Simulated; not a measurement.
# Pt6Ba2SbBi, revPBE with spin-orbit coupling: a self-consistent calculation at fixed positions

Program: an electronic-structure code (development build), plane waves with its own PAW datasets. The cell is a known structure type with other elements put in, at an estimated volume. It was generated, and needn't be a real material.

## Input

Lengths are in Å, energies in eV and positions fractional. Keys for the starting density, mixing and convergence are left out.

```yaml
crystal:
  lattice:
    - [6.447151, 0.0, 0.0]
    - [3.206215, 5.593381, 0.0]
    - [3.206215, 1.85776, 5.275857]
  atoms:
    - { symbol: Pt, position: [0.2319, 0.2984, 0.7271] }
    - { symbol: Pt, position: [0.7271, 0.2319, 0.2984] }
    - { symbol: Pt, position: [0.2984, 0.7271, 0.2319] }
    - { symbol: Pt, position: [0.7681, 0.7016, 0.2729] }
    - { symbol: Pt, position: [0.2729, 0.7681, 0.7016] }
    - { symbol: Pt, position: [0.7016, 0.2729, 0.7681] }
    - { symbol: Ba, position: [0.2566, 0.2566, 0.2566] }
    - { symbol: Ba, position: [0.7434, 0.7434, 0.7434] }
    - { symbol: Sb, position: [0.5, 0.5, 0.5] }
    - { symbol: Bi, position: [0.0, 0.0, 0.0] }
kpoints:
  mp_grid: { grid: [4, 4, 4], shift: [0.5, 0.5, 0.5] }
magnetization:
  noncollinear: true
  spin_orbit: true
scf:
  occupations: { method: gaussian, width: 0.0246 }
hamiltonian:
  pseudopotentials: { kind: paw_fr }
  xc: revpbe
basis:
  ecutwfc: 420
```

## Result

- Free energy: -106254.7791 eV per cell, -10625.4779 eV per atom (its zero depends on the PAW datasets)
- Energy extrapolated to zero smearing: -106254.7775 eV per cell
- Valence electrons: 158
- k-points at the start of the run: 12
- Spin: spinor wavefunctions, with every site's spin moment under 0.01 μB

Electrons near each atom are the smooth valence density's integral over a sphere (radii in Å: Pt 1.40, Ba 1.40, Sb 1.40, Bi 1.40). The spheres may overlap, only waves up to 11 Å⁻¹ are summed, and the values aren't ionic charges.

| Atom | Electrons |
|---|---|
| Pt 1 | 17.57 |
| Pt 2 | 17.57 |
| Pt 3 | 17.57 |
| Pt 4 | 17.57 |
| Pt 5 | 17.57 |
| Pt 6 | 17.57 |
| Ba 7 | 7.54 |
| Ba 8 | 7.54 |
| Sb 9 | 16.19 |
| Bi 10 | 13.89 |

Long-wave Fourier components of the smooth valence density, as its integral over the cell times exp(-iG·r), in electrons:

| h k l | d, Å | Re | Im |
|---|---|---|---|
| 0 0 1 | 5.276 | -11.0 | 0.00 |
| 0 1 0 | 5.276 | -11.0 | 0.00 |
| 1 0 0 | 5.276 | -11.0 | 0.00 |
| 1 1 1 | 5.257 | -3.00 | 0.00 |
| 0 1 1 | 4.565 | 38.4 | 0.00 |
| 1 0 1 | 4.565 | 38.4 | 0.00 |
| 1 1 0 | 4.565 | 38.4 | 0.00 |
| 0 1 -1 | 3.232 | 2.69 | 0.00 |
| 1 0 -1 | 3.232 | 2.69 | 0.00 |
| 1 -1 0 | 3.232 | 2.69 | 0.00 |
| 1 1 2 | 3.224 | 3.60 | 0.00 |
| 1 2 1 | 3.224 | 3.60 | 0.00 |
| 2 1 1 | 3.224 | 3.60 | 0.00 |
| 0 2 1 | 2.753 | -15.6 | 0.00 |

This state isn't known to be the ground state.
